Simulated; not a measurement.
# CsTa3O10Ca2, PBE: a self-consistent calculation at fixed positions

Program: an electronic-structure code (development build), plane waves with its own PAW datasets. The cell is strained, with displaced atoms. It was generated, and needn't be a real material.

## Input

Lengths are in Å, energies in eV and positions fractional. Keys for the starting density, mixing and convergence are left out.

```yaml
crystal:
  lattice:
    - [3.73749525, 0.00787997, -0.02022363]
    - [0.00787997, 3.83698669, 0.00878285]
    - [-0.07979701, 0.03465478, 14.89651677]
  atoms:
    - { symbol: Cs, position: [0.5009776, 0.50097663, 0.50123289] }
    - { symbol: Ta, position: [0.00313334, 0.99630081, 0.99894944] }
    - { symbol: Ta, position: [0.00266679, 0.99983789, 0.27789283] }
    - { symbol: Ta, position: [0.99786223, 0.00674843, 0.71968146] }
    - { symbol: O, position: [0.00021639, 0.49596967, 0.25515233] }
    - { symbol: O, position: [0.49685103, 0.00455552, 0.25680453] }
    - { symbol: O, position: [0.99972758, 0.50409715, 0.74299042] }
    - { symbol: O, position: [0.50278492, 0.99483485, 0.74502608] }
    - { symbol: O, position: [0.00770911, 0.99971066, 0.1273185] }
    - { symbol: O, position: [0.99612469, 0.00410012, 0.87621748] }
    - { symbol: O, position: [0.00720532, 0.99393555, 0.39367091] }
    - { symbol: O, position: [0.0034802, 0.99569708, 0.60656485] }
    - { symbol: Ca, position: [0.49794095, 0.50042364, 0.14874255] }
    - { symbol: Ca, position: [0.5035896, 0.50346295, 0.85166466] }
    - { symbol: O, position: [0.00586224, 0.49311775, 0.99890415] }
    - { symbol: O, position: [0.49804173, 0.99738851, 0.99907118] }
kpoints:
  mp_grid: { grid: [5, 5, 2], shift: [0.5, 0.5, 0.0] }
magnetization:
  spin_polarized: false
scf:
  occupations: { method: fermi_dirac }
  lower_state_search: "off"
hamiltonian:
  pseudopotentials: { kind: paw }
  xc: pbe
basis:
  ecutwfc: 420
```

## Result

- Free energy: -44794.6438 eV per cell, -2799.6652 eV per atom (its zero depends on the PAW datasets)
- Energy extrapolated to zero smearing: -44794.6438 eV per cell
- Valence electrons: 128
- k-points at the start of the run: 26
- Spin: not polarised

Electrons near each atom are the smooth valence density's integral over a sphere (radii in Å: Cs 1.40, Ta 1.40, O 0.95, Ca 1.40). The spheres may overlap, only waves up to 11 Å⁻¹ are summed, and the values aren't ionic charges.

| Atom | Electrons |
|---|---|
| Cs 1 | 6.71 |
| Ta 2 | 12.98 |
| Ta 3 | 12.78 |
| Ta 4 | 12.85 |
| O 5 | 5.87 |
| O 6 | 5.93 |
| O 7 | 5.87 |
| O 8 | 5.91 |
| O 9 | 5.80 |
| O 10 | 5.85 |
| O 11 | 5.82 |
| O 12 | 5.87 |
| Ca 13 | 8.46 |
| Ca 14 | 8.45 |
| O 15 | 5.89 |
| O 16 | 5.95 |

Long-wave Fourier components of the smooth valence density, as its integral over the cell times exp(-iG·r), in electrons:

| h k l | d, Å | Re | Im |
|---|---|---|---|
| 0 0 1 | 14.896 | 20.9 | 0.07 |
| 0 0 2 | 7.448 | -16.4 | -0.11 |
| 0 0 3 | 4.965 | 9.59 | 1.05 |
| 0 1 0 | 3.837 | 27.2 | 0.14 |
| 1 0 0 | 3.737 | 26.9 | -0.82 |
| 0 0 4 | 3.724 | 24.0 | 1.25 |
| 0 1 1 | 3.720 | 0.55 | -0.25 |
| 0 1 -1 | 3.712 | 0.94 | -0.09 |
| 1 0 -1 | 3.634 | 1.57 | -0.14 |
| 1 0 1 | 3.616 | -0.36 | -0.27 |
| 0 1 2 | 3.417 | -4.42 | 0.53 |
| 0 1 -2 | 3.405 | -4.18 | 0.19 |
| 1 0 -2 | 3.355 | -3.83 | -0.14 |
| 1 0 2 | 3.326 | -4.49 | -0.68 |

This state isn't known to be the ground state.
